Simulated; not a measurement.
# Br2Au2S4Cs2, PBE: a self-consistent calculation at fixed positions

Program: an electronic-structure code (development build), plane waves with its own PAW datasets. The cell is a known structure type with other elements put in, then strained and with its atoms displaced. It was generated, and needn't be a real material.

## Input

Lengths are in Å, energies in eV and positions fractional. Keys for the starting density, mixing and convergence are left out.

```yaml
crystal:
  lattice:
    - [6.612965, 0.050974, -0.081148]
    - [3.252069, -7.113909, -0.143478]
    - [0.074413, -0.088398, -6.269392]
  atoms:
    - { symbol: Br, position: [0.739949, 0.980888, 0.514738] }
    - { symbol: Br, position: [0.246135, 0.026022, 0.508054] }
    - { symbol: Au, position: [0.489844, 0.980821, 0.012471] }
    - { symbol: Au, position: [0.029051, 0.993878, 0.989061] }
    - { symbol: S, position: [0.611734, 0.787794, 0.73566] }
    - { symbol: S, position: [0.902164, 0.198146, 0.709249] }
    - { symbol: S, position: [0.392016, 0.233624, 0.272258] }
    - { symbol: S, position: [0.107374, 0.791822, 0.295063] }
    - { symbol: Cs, position: [0.257337, 0.488606, 0.76425] }
    - { symbol: Cs, position: [0.734217, 0.484262, 0.223107] }
kpoints:
  mp_grid: { grid: [3, 3, 3], shift: [0.0, 0.0, 0.0] }
magnetization:
  spin_polarized: false
scf:
  occupations: { method: fermi_dirac }
  lower_state_search: "off"
hamiltonian:
  pseudopotentials: { kind: paw }
  xc: pbe
basis:
  ecutwfc: 420
```

## Result

- Free energy: -46814.2662 eV per cell, -4681.4266 eV per atom (its zero depends on the PAW datasets)
- Energy extrapolated to zero smearing: -46814.1291 eV per cell
- Valence electrons: 94
- k-points at the start of the run: 14
- Spin: not polarised

Electrons near each atom are the smooth valence density's integral over a sphere (radii in Å: Br 1.40, Au 1.40, S 1.32, Cs 1.40). The spheres may overlap, only waves up to 11 Å⁻¹ are summed, and the values aren't ionic charges.

| Atom | Electrons |
|---|---|
| Br 1 | 6.03 |
| Br 2 | 6.01 |
| Au 3 | 17.87 |
| Au 4 | 17.91 |
| S 5 | 5.33 |
| S 6 | 5.31 |
| S 7 | 5.18 |
| S 8 | 5.19 |
| Cs 9 | 6.68 |
| Cs 10 | 6.68 |

Long-wave Fourier components of the smooth valence density, as its integral over the cell times exp(-iG·r), in electrons:

| h k l | d, Å | Re | Im |
|---|---|---|---|
| 0 1 0 | 7.137 | 36.8 | 1.25 |
| 0 0 1 | 6.266 | 20.3 | 0.66 |
| 1 0 0 | 6.035 | -1.09 | -4.37 |
| 1 1 0 | 5.963 | -0.12 | -4.66 |
| 0 1 1 | 4.777 | 18.5 | 3.98 |
| 0 1 -1 | 4.643 | 19.5 | 1.27 |
| 1 1 1 | 4.395 | 0.28 | -4.98 |
| 1 0 1 | 4.369 | -1.04 | -0.30 |
| 1 0 -1 | 4.325 | -1.18 | -5.59 |
| 1 1 -1 | 4.248 | 0.84 | -5.88 |
| 1 -1 0 | 3.891 | 2.34 | -1.94 |
| 1 2 0 | 3.833 | -1.37 | -6.39 |
| 0 2 0 | 3.568 | 29.2 | 5.77 |
| 1 2 1 | 3.325 | 19.6 | -2.57 |

This state isn't known to be the ground state.
